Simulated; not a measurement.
# Br8Cu8Se8Hg8, a composed functional: a self-consistent calculation at fixed positions

Program: an electronic-structure code (development build), plane waves with its own PAW datasets. The cell is a slab in vacuum. It was generated, and needn't be a real material.

## Input

Lengths are in Å, energies in eV and positions fractional. Keys for the starting density, mixing and convergence are left out.

```yaml
crystal:
  lattice:
    - [9.61482, 0.0, 0.0]
    - [-0.136401, -4.3956, 0.0]
    - [0.0, 0.0, 35.55748565]
  atoms:
    - { symbol: Br, position: [0.478814, 0.9826, 0.3755678] }
    - { symbol: Br, position: [0.503022, 0.981593, 0.66995978] }
    - { symbol: Br, position: [0.524864, 0.930945, 0.24915051] }
    - { symbol: Br, position: [0.564355, 0.0268, 0.52562016] }
    - { symbol: Cu, position: [0.21538, 0.052726, 0.34082535], spin: 1.0 }
    - { symbol: Cu, position: [0.218285, 0.988766, 0.61998446], spin: 1.0 }
    - { symbol: Cu, position: [0.242884, 0.972025, 0.42967192], spin: 1.0 }
    - { symbol: Cu, position: [0.232441, 0.938309, 0.71399761], spin: 1.0 }
    - { symbol: Cu, position: [0.802676, 0.97368, 0.47688753], spin: 1.0 }
    - { symbol: Cu, position: [0.834236, 0.967575, 0.76095048], spin: 1.0 }
    - { symbol: Cu, position: [0.797614, 0.073874, 0.2854331], spin: 1.0 }
    - { symbol: Cu, position: [0.799725, 0.963917, 0.57030825], spin: 1.0 }
    - { symbol: Br, position: [0.02464, 0.032847, 0.3772641] }
    - { symbol: Br, position: [0.022384, 0.957446, 0.66401982] }
    - { symbol: Br, position: [0.97763, 0.03013, 0.23904952] }
    - { symbol: Br, position: [0.983071, 0.025377, 0.53397609] }
    - { symbol: Se, position: [0.732776, 0.583977, 0.31238642] }
    - { symbol: Se, position: [0.765189, 0.507448, 0.59239492] }
    - { symbol: Se, position: [0.770484, 0.488304, 0.45347059] }
    - { symbol: Se, position: [0.808616, 0.545343, 0.73383604] }
    - { symbol: Se, position: [0.248411, 0.551252, 0.45161647] }
    - { symbol: Se, position: [0.249901, 0.494577, 0.7465323] }
    - { symbol: Se, position: [0.257933, 0.494768, 0.3109603] }
    - { symbol: Se, position: [0.261965, 0.552056, 0.58839832] }
    - { symbol: Hg, position: [0.78311, 0.48949, 0.38290413] }
    - { symbol: Hg, position: [0.808973, 0.498695, 0.67315739] }
    - { symbol: Hg, position: [0.245481, 0.468703, 0.24574386] }
    - { symbol: Hg, position: [0.220009, 0.476543, 0.52485504] }
    - { symbol: Hg, position: [0.511971, 0.51682, 0.308855] }
    - { symbol: Hg, position: [0.547605, 0.454152, 0.58859001] }
    - { symbol: Hg, position: [0.47531, 0.50445, 0.45455133] }
    - { symbol: Hg, position: [0.514719, 0.504269, 0.74327106] }
kpoints:
  mp_grid: { grid: [2, 4, 1], shift: [0.0, 0.0, 0.0] }
magnetization:
  spin_polarized: true
scf:
  occupations: { method: fermi_dirac }
hamiltonian:
  pseudopotentials: { kind: paw }
  xc: { exchange: r2scan, correlation: pbe }
efield:
  axis: 3
  dipole_correction: true
basis:
  ecutwfc: 500
```

## Result

- Free energy: -229812.6961 eV per cell, -7181.6468 eV per atom (its zero depends on the PAW datasets)
- Energy extrapolated to zero smearing: -229812.6474 eV per cell
- Valence electrons: 496
- k-points at the start of the run: 6
- Spin: collinear, with every site's spin moment under 0.01 μB

Electrons near each atom are the smooth valence density's integral over a sphere (radii in Å: Br 1.40, Cu 1.40, Se 1.40, Hg 1.40). The spheres may overlap, only waves up to 11 Å⁻¹ are summed, and the values aren't ionic charges.

| Atom | Electrons |
|---|---|
| Br 1 | 6.08 |
| Br 2 | 6.05 |
| Br 3 | 6.08 |
| Br 4 | 6.10 |
| Cu 5 | 18.58 |
| Cu 6 | 18.32 |
| Cu 7 | 18.66 |
| Cu 8 | 18.26 |
| Cu 9 | 18.37 |
| Cu 10 | 18.41 |
| Cu 11 | 18.32 |
| Cu 12 | 18.82 |
| Br 13 | 6.18 |
| Br 14 | 6.15 |
| Br 15 | 6.07 |
| Br 16 | 6.25 |
| Se 17 | 15.55 |
| Se 18 | 15.71 |
| Se 19 | 15.11 |
| Se 20 | 15.60 |
| Se 21 | 15.74 |
| Se 22 | 15.02 |
| Se 23 | 15.38 |
| Se 24 | 15.24 |
| Hg 25 | 18.52 |
| Hg 26 | 18.70 |
| Hg 27 | 18.50 |
| Hg 28 | 18.61 |
| Hg 29 | 18.93 |
| Hg 30 | 18.81 |
| Hg 31 | 18.66 |
| Hg 32 | 18.44 |

Long-wave Fourier components of the smooth valence density, as the integral over the cell of the density times exp(-iG·r), in electrons:

| h k l | d, Å | Re | Im |
|---|---|---|---|
| 0 0 1 | 35.557 | -273 | 7.94 |
| 0 0 2 | 17.779 | -58.3 | 10.1 |
| 0 0 3 | 11.852 | 73.3 | -11.0 |
| 1 0 0 | 9.610 | -17.0 | 1.39 |
| 1 0 1 | 9.277 | -6.60 | 10.5 |
| 1 0 -1 | 9.277 | 29.8 | -12.9 |
| 0 0 4 | 8.889 | 68.1 | -25.2 |
| 1 0 2 | 8.454 | 3.52 | -10.6 |
| 1 0 -2 | 8.454 | -3.88 | 10.9 |
| 1 0 3 | 7.465 | -1.83 | -3.06 |
| 1 0 -3 | 7.465 | -6.07 | 3.61 |
| 0 0 5 | 7.112 | -35.4 | 26.4 |
| 1 0 4 | 6.526 | 14.3 | 16.3 |
| 1 0 -4 | 6.526 | -22.3 | -10.5 |

This state isn't known to be the ground state.
